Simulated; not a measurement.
# H4Ni4Eu2, r2SCAN +U: a self-consistent calculation at fixed positions

Program: an electronic-structure code (development build), plane waves with its own PAW datasets. The cell is a known structure type with other elements put in, at an estimated volume. It was generated, and needn't be a real material.

## Input

Lengths are in Å, energies in eV and positions fractional. Keys for the starting density, mixing and convergence are left out.

```yaml
crystal:
  lattice:
    - [0.0, 3.58678294, 0.0]
    - [7.17356588, 0.0, 0.0]
    - [1.79339147, 1.79339147, -4.31224597]
  atoms:
    - { symbol: H, position: [0.3748, 0.1874, 0.2504] }
    - { symbol: H, position: [0.3748, 0.6874, 0.2504] }
    - { symbol: H, position: [0.6252, 0.3126, 0.7496] }
    - { symbol: H, position: [0.6252, 0.8126, 0.7496] }
    - { symbol: Ni, position: [0.75, 0.125, 0.5] }
    - { symbol: Ni, position: [0.75, 0.625, 0.5] }
    - { symbol: Ni, position: [0.25, 0.375, 0.5] }
    - { symbol: Ni, position: [0.25, 0.875, 0.5] }
    - { symbol: Eu, position: [0.0, 0.0, 0.0] }
    - { symbol: Eu, position: [0.0, 0.5, 0.0] }
kpoints:
  mp_grid: { grid: [5, 3, 4], shift: [0.5, 0.5, 0.5] }
magnetization:
  spin_polarized: true
scf:
  occupations: { method: fermi_dirac, width: 0.017 }
hamiltonian:
  pseudopotentials: { kind: paw }
  xc: r2scan
  hubbard:
    projectors: all-electron-ortho-atomic
    sites:
      - { species: Eu, l: f, u_eff: 5.44 }
      - { species: Ni, l: d, u_eff: 6.46 }
total_charge: 1
basis:
  ecutwfc: 500
```

## Result

- Free energy: -41008.7926 eV per cell, -4100.8793 eV per atom (its zero depends on the PAW datasets)
- Energy extrapolated to zero smearing: -41008.7918 eV per cell
- Valence electrons: 109
- k-points at the start of the run: 30 (the crystal's symmetry wasn't imposed)
- Spin: collinear
- Total spin moment of the cell: about 2.1 μB

Electrons near each atom are the smooth valence density's integral over a sphere (radii in Å: H 0.66, Ni 1.38, Eu 1.40). The spheres may overlap, only waves up to 11 Å⁻¹ are summed, and the values aren't ionic charges. The spin moments are the program's own, from other spheres that don't overlap.

| Atom | Electrons | Spin moment, μB |
|---|---|---|
| H 1 | 0.56 | 0.00 |
| H 2 | 0.56 | 0.00 |
| H 3 | 0.56 | 0.01 |
| H 4 | 0.56 | 0.00 |
| Ni 5 | 17.79 | -0.04 |
| Ni 6 | 17.79 | 0.04 |
| Ni 7 | 17.52 | 0.96 |
| Ni 8 | 17.52 | 0.95 |
| Eu 9 | 14.92 | 6.85 |
| Eu 10 | 14.92 | -6.85 |

Long-wave Fourier components of the smooth valence density, as its integral over the cell times exp(-iG·r), in electrons:

| h k l | d, Å | Re | Im |
|---|---|---|---|
| 0 0 1 | 4.312 | -37.4 | 0.00 |
| 0 2 0 | 3.312 | 19.3 | -0.31 |
| 0 2 1 | 3.312 | 19.3 | 0.31 |
| 1 0 0 | 3.312 | 19.2 | 0.32 |
| 1 0 1 | 3.312 | 19.3 | -0.32 |
| 1 2 1 | 2.536 | -31.3 | 0.00 |
| 1 -2 0 | 2.536 | -31.3 | 0.00 |
| 0 2 2 | 2.243 | 15.7 | -0.30 |
| 0 2 -1 | 2.243 | 15.7 | 0.30 |
| 1 0 2 | 2.243 | 15.7 | 0.31 |
| 1 0 -1 | 2.243 | 15.7 | -0.30 |
| 1 2 0 | 2.186 | 59.3 | 0.00 |
| 1 2 2 | 2.186 | 59.3 | 0.00 |
| 1 -2 1 | 2.186 | 59.3 | 0.00 |

A later search on this cell and these settings reached a lower state, so the state above isn't the ground state.
